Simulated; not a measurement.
# Mn4, PBE with spin-orbit coupling: a self-consistent calculation at fixed positions

Program: an electronic-structure code (development build), plane waves with its own PAW datasets. The cell is strained, with displaced atoms. It was generated, and needn't be a real material.

## Input

Lengths are in Å, energies in eV and positions fractional. Keys for the starting density, mixing and convergence are left out.

```yaml
crystal:
  lattice:
    - [-3.331757, -0.10797, 3.264243]
    - [3.153778, 0.157681, 3.086264]
    - [0.132826, 3.056531, 0.024855]
  atoms:
    - { symbol: Mn, position: [0.996415, 0.026917, 0.925519], spin: 4.5, spin_axis: [-0.71412, -0.02314, 0.69965] }
    - { symbol: Mn, position: [0.986046, 0.515001, 0.574379], spin: 4.5, spin_axis: [-0.71412, -0.02314, 0.69965] }
    - { symbol: Mn, position: [0.515906, 0.996033, 0.458193], spin: 4.5, spin_axis: [-0.71412, -0.02314, 0.69965] }
    - { symbol: Mn, position: [0.512003, 0.528788, 0.886753], spin: 4.5, spin_axis: [-0.71412, -0.02314, 0.69965] }
kpoints:
  mp_grid: { grid: [4, 4, 6], shift: [0.0, 0.0, 0.5] }
magnetization:
  noncollinear: true
  spin_orbit: true
scf:
  occupations: { method: fermi_dirac }
hamiltonian:
  pseudopotentials: { kind: paw_fr }
  xc: pbe
basis:
  ecutwfc: 420
```

## Result

- Free energy: -15594.0771 eV per cell, -3898.5193 eV per atom (its zero depends on the PAW datasets)
- Energy extrapolated to zero smearing: -15593.9934 eV per cell
- Valence electrons: 60
- k-points at the start of the run: 96
- Spin: spinor wavefunctions
- Total spin moment of the cell: about (0.0, 0.0, 0.0) μB

Electrons near each atom are the smooth valence density's integral over a sphere (radii in Å: Mn 1.40). The spheres may overlap, only waves up to 11 Å⁻¹ are summed, and the values aren't ionic charges. The spin moments are the program's own, under a smooth weight round each atom that overlaps its neighbours', so an atom can show some of a neighbour's spin and they needn't add up to the total.

| Atom | Electrons | Spin moment (x, y, z), μB |
|---|---|---|
| Mn 1 | 14.31 | -2.13, -0.13, 2.15 |
| Mn 2 | 14.38 | 2.01, 0.13, -2.04 |
| Mn 3 | 14.27 | 2.16, 0.15, -2.21 |
| Mn 4 | 14.34 | -2.06, -0.12, 2.10 |

Long-wave Fourier components of the smooth valence density, as its integral over the cell times exp(-iG·r), in electrons:

| h k l | d, Å | Re | Im |
|---|---|---|---|
| 1 0 0 | 4.659 | 0.05 | 3.62 |
| 0 1 0 | 4.403 | 0.06 | 1.63 |
| 1 -1 0 | 3.230 | 0.00 | 2.63 |
| 1 1 0 | 3.171 | -0.44 | -3.45 |
| 0 0 1 | 3.048 | -2.20 | 13.7 |
| 1 0 -1 | 2.607 | 2.70 | -5.70 |
| 0 1 1 | 2.594 | -0.19 | -9.65 |
| 1 0 1 | 2.498 | 1.24 | 3.75 |
| 0 1 -1 | 2.426 | 1.21 | 6.98 |
| 2 0 0 | 2.330 | 33.9 | -1.11 |
| 1 -1 -1 | 2.317 | 30.0 | -5.27 |
| 1 1 1 | 2.219 | 30.6 | 4.00 |
| 0 2 0 | 2.202 | 31.5 | -6.72 |
| 1 1 -1 | 2.176 | 26.0 | -10.4 |

This state isn't known to be the ground state.
